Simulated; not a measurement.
# Be2Li2P2, RPBE: a self-consistent calculation at fixed positions

Program: an electronic-structure code (development build), plane waves with its own PAW datasets. The cell is strained, with displaced atoms. It was generated, and needn't be a real material.

## Input

Lengths are in Å, energies in eV and positions fractional. Keys for the starting density, mixing and convergence are left out.

```yaml
crystal:
  lattice:
    - [3.581554, 0.009754, 0.046824]
    - [0.009754, 3.537007, -0.047475]
    - [0.078087, -0.079174, 5.77786]
  atoms:
    - { symbol: Be, position: [0.030023, 0.975052, 0.025354] }
    - { symbol: Be, position: [0.598032, 0.544262, 0.027906] }
    - { symbol: Li, position: [0.494744, 0.093675, 0.663146] }
    - { symbol: Li, position: [0.975258, 0.51585, 0.349826] }
    - { symbol: P, position: [0.481232, 0.046928, 0.229387] }
    - { symbol: P, position: [0.038583, 0.508235, 0.791511] }
kpoints:
  mp_grid: { grid: [5, 5, 3], shift: [0.0, 0.5, 0.5] }
magnetization:
  spin_polarized: false
scf:
  occupations: { method: fermi_dirac }
  lower_state_search: "off"
hamiltonian:
  pseudopotentials: { kind: paw }
  xc: rpbe
basis:
  ecutwfc: 420
```

## Result

- Free energy: -2118.8328 eV per cell, -353.1388 eV per atom (its zero depends on the PAW datasets)
- Energy extrapolated to zero smearing: -2118.8326 eV per cell
- Valence electrons: 20
- k-points at the start of the run: 38
- Spin: not polarised

Electrons near each atom are the smooth valence density's integral over a sphere (radii in Å: Be 1.31, Li 1.40, P 1.39). The spheres may overlap, only waves up to 11 Å⁻¹ are summed, and the values aren't ionic charges.

| Atom | Electrons |
|---|---|
| Be 1 | 2.49 |
| Be 2 | 2.48 |
| Li 3 | 2.97 |
| Li 4 | 2.94 |
| P 5 | 4.92 |
| P 6 | 4.83 |

Long-wave Fourier components of the smooth valence density, as the integral over the cell of the density times exp(-iG·r), in electrons:

| h k l | d, Å | Re | Im |
|---|---|---|---|
| 0 0 1 | 5.775 | 1.57 | -0.43 |
| 1 0 0 | 3.580 | 0.05 | -0.32 |
| 0 1 0 | 3.536 | -0.41 | -1.18 |
| 1 0 1 | 3.080 | 0.84 | 0.64 |
| 0 1 -1 | 3.053 | -0.42 | 1.53 |
| 1 0 -1 | 3.007 | -0.32 | -0.59 |
| 0 1 1 | 2.980 | 0.51 | -0.07 |
| 0 0 2 | 2.887 | -3.51 | 0.18 |
| 1 1 0 | 2.523 | -4.83 | 1.02 |
| 1 -1 0 | 2.508 | -4.48 | -1.96 |
| 1 -1 1 | 2.333 | 1.70 | 0.56 |
| 1 1 -1 | 2.313 | 2.63 | -0.62 |
| 1 1 1 | 2.312 | 0.76 | -0.39 |
| 1 0 2 | 2.277 | 0.18 | 3.78 |

This state isn't known to be the ground state.
